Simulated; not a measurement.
# Ba3Si2Ru2, LDA: a self-consistent calculation at fixed positions

Program: an electronic-structure code (development build), plane waves with its own PAW datasets. The cell is a slab in vacuum. It was generated, and needn't be a real material.

## Input

Lengths are in Å, energies in eV and positions fractional. Keys for the starting density, mixing and convergence are left out.

```yaml
crystal:
  lattice:
    - [10.136627, 0.0, 0.0]
    - [0.978453, -4.136284, 0.0]
    - [0.0, 0.0, 14.861743]
  atoms:
    - { symbol: Ba, position: [0.889348, 0.599238, 0.231815] }
    - { symbol: Si, position: [0.728708, 0.584596, 0.035454] }
    - { symbol: Si, position: [0.248902, 0.434608, 0.124166] }
    - { symbol: Ru, position: [0.853654, 0.02577, 0.04182] }
    - { symbol: Ru, position: [0.106078, 0.93019, 0.094295] }
    - { symbol: Ba, position: [0.259729, 0.879068, 0.296843] }
    - { symbol: Ba, position: [0.564279, 0.22305, 0.183822] }
kpoints:
  mp_grid: { grid: [2, 4, 1], shift: [0.5, 0.5, 0.0] }
magnetization:
  spin_polarized: false
scf:
  occupations: { method: gaussian, width: 0.0341 }
  lower_state_search: "off"
hamiltonian:
  pseudopotentials: { kind: paw }
  xc: lda
basis:
  ecutwfc: 420
```

## Result

- Free energy: -30066.6114 eV per cell, -4295.2302 eV per atom (its zero depends on the PAW datasets)
- Energy extrapolated to zero smearing: -30066.6105 eV per cell
- Valence electrons: 70
- k-points at the start of the run: 4
- Spin: not polarised

Electrons near each atom are the smooth valence density's integral over a sphere (radii in Å: Ba 1.40, Si 1.40, Ru 1.40). The spheres may overlap, only waves up to 11 Å⁻¹ are summed, and the values aren't ionic charges.

| Atom | Electrons |
|---|---|
| Ba 1 | 7.36 |
| Si 2 | 3.14 |
| Si 3 | 3.17 |
| Ru 4 | 14.95 |
| Ru 5 | 14.91 |
| Ba 6 | 7.37 |
| Ba 7 | 7.37 |

Long-wave Fourier components of the smooth valence density, as its integral over the cell times exp(-iG·r), in electrons:

| h k l | d, Å | Re | Im |
|---|---|---|---|
| 0 0 1 | 14.862 | 37.0 | -43.3 |
| 1 0 0 | 9.864 | 18.9 | 2.99 |
| 1 0 1 | 8.219 | 12.4 | 1.29 |
| 1 0 -1 | 8.219 | 19.3 | 16.7 |
| 0 0 2 | 7.431 | 1.03 | -29.2 |
| 1 0 2 | 5.935 | 13.5 | -2.32 |
| 1 0 -2 | 5.935 | 7.33 | 19.7 |
| 0 0 3 | 4.954 | 3.10 | -13.4 |
| 2 0 0 | 4.932 | -6.14 | 1.51 |
| 2 0 1 | 4.681 | -2.66 | 2.01 |
| 2 0 -1 | 4.681 | 0.08 | -2.53 |
| 1 0 3 | 4.427 | 5.18 | -8.61 |
| 1 0 -3 | 4.427 | 7.05 | 16.5 |
| 1 1 0 | 4.172 | 18.4 | 6.40 |

This state isn't known to be the ground state.
